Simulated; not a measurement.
# F24Sb4Mn2, PBEsol: a self-consistent calculation at fixed positions

Program: an electronic-structure code (development build), plane waves with its own PAW datasets. The cell is strained, with displaced atoms. It was generated, and needn't be a real material.

## Input

Lengths are in Å, energies in eV and positions fractional. Keys for the starting density, mixing and convergence are left out.

```yaml
crystal:
  lattice:
    - [8.08048, -4.931952, -0.239171]
    - [2.786616, 5.139818, -0.060758]
    - [-0.056017, 2.811321, 8.558347]
  atoms:
    - { symbol: F, position: [0.485896, 0.689406, 0.580048] }
    - { symbol: F, position: [0.97339, 0.202209, 0.575349] }
    - { symbol: F, position: [0.010328, 0.769184, 0.447807] }
    - { symbol: F, position: [0.496636, 0.251322, 0.405098] }
    - { symbol: F, position: [0.489326, 0.745211, 0.874216] }
    - { symbol: F, position: [0.974234, 0.237199, 0.880989] }
    - { symbol: F, position: [0.999476, 0.763529, 0.150005] }
    - { symbol: F, position: [0.534634, 0.281252, 0.150739] }
    - { symbol: Sb, position: [0.124997, 0.156815, 0.738858] }
    - { symbol: Sb, position: [0.611452, 0.592858, 0.771019] }
    - { symbol: Sb, position: [0.359464, 0.394747, 0.252169] }
    - { symbol: Sb, position: [0.881311, 0.881204, 0.233105] }
    - { symbol: F, position: [0.268152, 0.996481, 0.936418] }
    - { symbol: F, position: [0.74231, 0.56303, 0.935588] }
    - { symbol: F, position: [0.234638, 0.47618, 0.054371] }
    - { symbol: F, position: [0.760986, 0.022238, 0.075667] }
    - { symbol: Mn, position: [0.242409, 0.77248, 0.496556] }
    - { symbol: Mn, position: [0.777629, 0.247697, 0.512708] }
    - { symbol: F, position: [0.244226, 0.029935, 0.612424] }
    - { symbol: F, position: [0.745168, 0.522206, 0.647993] }
    - { symbol: F, position: [0.262469, 0.455441, 0.404092] }
    - { symbol: F, position: [0.76275, 0.959974, 0.377835] }
    - { symbol: F, position: [0.054843, 0.808785, 0.791912] }
    - { symbol: F, position: [0.543091, 0.322643, 0.784579] }
    - { symbol: F, position: [0.48781, 0.689131, 0.224823] }
    - { symbol: F, position: [0.972871, 0.196716, 0.208908] }
    - { symbol: F, position: [0.205468, 0.449705, 0.699263] }
    - { symbol: F, position: [0.695261, 0.902885, 0.694639] }
    - { symbol: F, position: [0.319596, 0.058486, 0.302754] }
    - { symbol: F, position: [0.785543, 0.577356, 0.331309] }
kpoints:
  mp_grid: { grid: [2, 3, 2], shift: [0.0, 0.0, 0.0] }
magnetization:
  spin_polarized: false
scf:
  occupations: { method: cold, width: 0.1141 }
  lower_state_search: "off"
hamiltonian:
  pseudopotentials: { kind: paw }
  xc: pbesol
basis:
  ecutwfc: 420
```

## Result

- Free energy: -52563.3729 eV per cell, -1752.1124 eV per atom (its zero depends on the PAW datasets)
- Energy extrapolated to zero smearing: -52563.3594 eV per cell
- Valence electrons: 258
- k-points at the start of the run: 8
- Spin: not polarised

Electrons near each atom are the smooth valence density's integral over a sphere (radii in Å: F 0.96, Sb 1.40, Mn 1.40). The spheres may overlap, only waves up to 11 Å⁻¹ are summed, and the values aren't ionic charges.

| Atom | Electrons |
|---|---|
| F 1 | 6.75 |
| F 2 | 6.83 |
| F 3 | 6.67 |
| F 4 | 6.82 |
| F 5 | 6.66 |
| F 6 | 6.56 |
| F 7 | 6.81 |
| F 8 | 6.59 |
| Sb 9 | 13.80 |
| Sb 10 | 15.34 |
| Sb 11 | 14.11 |
| Sb 12 | 14.79 |
| F 13 | 6.59 |
| F 14 | 6.83 |
| F 15 | 6.65 |
| F 16 | 6.84 |
| Mn 17 | 13.85 |
| Mn 18 | 13.98 |
| F 19 | 6.68 |
| F 20 | 6.70 |
| F 21 | 6.72 |
| F 22 | 6.66 |
| F 23 | 6.61 |
| F 24 | 6.90 |
| F 25 | 6.61 |
| F 26 | 6.67 |
| F 27 | 6.75 |
| F 28 | 6.71 |
| F 29 | 6.70 |
| F 30 | 6.67 |

Long-wave Fourier components of the smooth valence density, as the integral over the cell of the density times exp(-iG·r), in electrons:

| h k l | d, Å | Re | Im |
|---|---|---|---|
| 1 0 0 | 9.294 | 1.51 | 0.43 |
| 0 0 1 | 8.545 | -30.4 | 1.17 |
| 1 0 -1 | 6.966 | -3.41 | 4.84 |
| 1 0 1 | 5.779 | -2.55 | 3.85 |
| 0 1 0 | 5.644 | -2.85 | 0.14 |
| 0 1 1 | 5.388 | -1.96 | -4.97 |
| 1 -1 -1 | 4.919 | 20.8 | 3.62 |
| 1 -1 0 | 4.825 | 39.3 | 2.77 |
| 1 1 0 | 4.822 | 28.8 | -3.82 |
| 2 0 0 | 4.647 | -21.0 | 3.43 |
| 2 0 -1 | 4.442 | -36.8 | -3.72 |
| 1 1 1 | 4.441 | 45.5 | 2.98 |
| 0 0 2 | 4.272 | -29.4 | 0.10 |
| 0 1 -1 | 4.235 | -2.17 | 7.38 |

This state isn't known to be the ground state. Spin polarisation was switched off, and a magnetic state may lie much lower.
